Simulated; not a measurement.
# Li2F8P2Ni2, r2SCAN: a self-consistent calculation at fixed positions

Program: an electronic-structure code (development build), plane waves with its own PAW datasets. The cell is a known structure type with other elements put in, then strained and with its atoms displaced. It was generated, and needn't be a real material.

## Input

Lengths are in Å, energies in eV and positions fractional. Keys for the starting density, mixing and convergence are left out.

```yaml
crystal:
  lattice:
    - [2.700338, 4.395707, -0.103854]
    - [2.975557, -4.57715, 0.034652]
    - [0.079097, 0.104369, -6.566906]
  atoms:
    - { symbol: Li, position: [0.684843, 0.33669, 0.754289] }
    - { symbol: Li, position: [0.313243, 0.663396, 0.254084] }
    - { symbol: F, position: [0.241412, 0.76561, 0.959163] }
    - { symbol: F, position: [0.762494, 0.258576, 0.455788] }
    - { symbol: F, position: [0.748917, 0.240998, 0.054582] }
    - { symbol: F, position: [0.2553, 0.772572, 0.531992] }
    - { symbol: P, position: [0.359787, 0.647363, 0.751801] }
    - { symbol: P, position: [0.649787, 0.355757, 0.253256] }
    - { symbol: F, position: [0.694239, 0.763379, 0.751636] }
    - { symbol: F, position: [0.31653, 0.239309, 0.244891] }
    - { symbol: F, position: [0.769639, 0.697347, 0.254868] }
    - { symbol: F, position: [0.245092, 0.31039, 0.747299] }
    - { symbol: Ni, position: [0.003271, 0.999801, 0.998233] }
    - { symbol: Ni, position: [0.991906, 0.006367, 0.493528] }
kpoints:
  mp_grid: { grid: [4, 4, 3], shift: [0.5, 0.5, 0.0] }
magnetization:
  spin_polarized: false
scf:
  occupations: { method: fermi_dirac }
  lower_state_search: "off"
hamiltonian:
  pseudopotentials: { kind: paw }
  xc: r2scan
basis:
  ecutwfc: 500
```

## Result

- Free energy: -20084.7425 eV per cell, -1434.6245 eV per atom (its zero depends on the PAW datasets)
- Energy extrapolated to zero smearing: -20084.6733 eV per cell
- Valence electrons: 108
- k-points at the start of the run: 24
- Spin: not polarised

Electrons near each atom are the smooth valence density's integral over a sphere (radii in Å: Li 1.40, F 0.96, P 1.39, Ni 1.38). The spheres may overlap, only waves up to 11 Å⁻¹ are summed, and the values aren't ionic charges.

| Atom | Electrons |
|---|---|
| Li 1 | 2.66 |
| Li 2 | 2.77 |
| F 3 | 6.81 |
| F 4 | 6.83 |
| F 5 | 6.86 |
| F 6 | 6.77 |
| P 7 | 7.55 |
| P 8 | 8.47 |
| F 9 | 6.87 |
| F 10 | 6.88 |
| F 11 | 6.80 |
| F 12 | 6.81 |
| Ni 13 | 17.33 |
| Ni 14 | 17.31 |

Long-wave Fourier components of the smooth valence density, as its integral over the cell times exp(-iG·r), in electrons:

| h k l | d, Å | Re | Im |
|---|---|---|---|
| 0 0 1 | 6.563 | -0.34 | -1.51 |
| 0 1 0 | 4.931 | 24.1 | -0.42 |
| 1 0 0 | 4.657 | 23.4 | 0.55 |
| 1 -1 0 | 4.478 | 25.0 | -0.54 |
| 0 1 1 | 3.951 | -6.95 | 0.16 |
| 0 1 -1 | 3.934 | 7.96 | 0.73 |
| 1 0 1 | 3.868 | 7.47 | -2.08 |
| 1 -1 1 | 3.756 | -10.5 | -1.00 |
| 1 0 -1 | 3.732 | -7.34 | -0.39 |
| 1 -1 -1 | 3.644 | 11.0 | -2.61 |
| 0 0 2 | 3.281 | 18.0 | 1.66 |
| 1 1 0 | 2.833 | 33.8 | -0.58 |
| 0 1 2 | 2.737 | 31.7 | 1.02 |
| 1 0 2 | 2.732 | 32.5 | 1.14 |

This state isn't known to be the ground state.
